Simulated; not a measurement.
# Mg2Mo2N4, RPBE: a self-consistent calculation at fixed positions

Program: an electronic-structure code (development build), plane waves with its own PAW datasets. The cell is strained, with displaced atoms. It was generated, and needn't be a real material.

## Input

Lengths are in Å, energies in eV and positions fractional. Keys for the starting density, mixing and convergence are left out.

```yaml
crystal:
  lattice:
    - [2.866117, -0.023697, 0.02971]
    - [-1.453576, 2.550787, -0.001648]
    - [0.107683, 0.055272, 11.216658]
  atoms:
    - { symbol: Mg, position: [0.973277, 0.989025, 0.999269] }
    - { symbol: Mg, position: [0.062846, 0.988887, 0.515899] }
    - { symbol: Mo, position: [0.409652, 0.743624, 0.748935] }
    - { symbol: Mo, position: [0.683137, 0.330389, 0.252466] }
    - { symbol: "N", position: [0.375464, 0.745916, 0.14663] }
    - { symbol: "N", position: [0.544562, 0.246924, 0.633535] }
    - { symbol: "N", position: [0.385672, 0.672001, 0.345822] }
    - { symbol: "N", position: [0.70633, 0.367132, 0.84461] }
kpoints:
  mp_grid: { grid: [7, 7, 2], shift: [0.0, 0.0, 0.0] }
magnetization:
  spin_polarized: false
scf:
  occupations: { method: fermi_dirac, width: 0.0598 }
  lower_state_search: "off"
hamiltonian:
  pseudopotentials: { kind: paw }
  xc: rpbe
basis:
  ecutwfc: 420
```

## Result

- Free energy: -15322.8702 eV per cell, -1915.3588 eV per atom (its zero depends on the PAW datasets)
- Energy extrapolated to zero smearing: -15322.8674 eV per cell
- Valence electrons: 68
- k-points at the start of the run: 50
- Spin: not polarised

Electrons near each atom are the smooth valence density's integral over a sphere (radii in Å: Mg 1.40, Mo 1.40, N 1.02). The spheres may overlap, only waves up to 11 Å⁻¹ are summed, and the values aren't ionic charges.

| Atom | Electrons |
|---|---|
| Mg 1 | 9.15 |
| Mg 2 | 9.66 |
| Mo 3 | 13.80 |
| Mo 4 | 13.83 |
| N 5 | 5.09 |
| N 6 | 5.21 |
| N 7 | 5.16 |
| N 8 | 5.16 |

Long-wave Fourier components of the smooth valence density, as the integral over the cell of the density times exp(-iG·r), in electrons:

| h k l | d, Å | Re | Im |
|---|---|---|---|
| 0 0 1 | 11.214 | -0.60 | 0.77 |
| 0 0 2 | 5.607 | -10.7 | -1.93 |
| 0 0 3 | 3.738 | 0.47 | 3.17 |
| 0 0 4 | 2.804 | 16.6 | -4.93 |
| 0 1 0 | 2.539 | 6.43 | 2.08 |
| 1 -1 0 | 2.513 | 0.33 | -2.24 |
| 0 1 1 | 2.482 | -3.60 | 4.19 |
| 1 0 0 | 2.478 | -3.06 | 0.53 |
| 0 1 -1 | 2.470 | 2.91 | -1.92 |
| 1 -1 1 | 2.459 | -2.21 | 5.16 |
| 1 -1 -1 | 2.446 | 1.48 | 2.35 |
| 1 0 1 | 2.431 | 4.95 | 3.04 |
| 1 0 -1 | 2.408 | -1.13 | 5.61 |
| 0 1 2 | 2.322 | 16.2 | -4.49 |

This state isn't known to be the ground state.
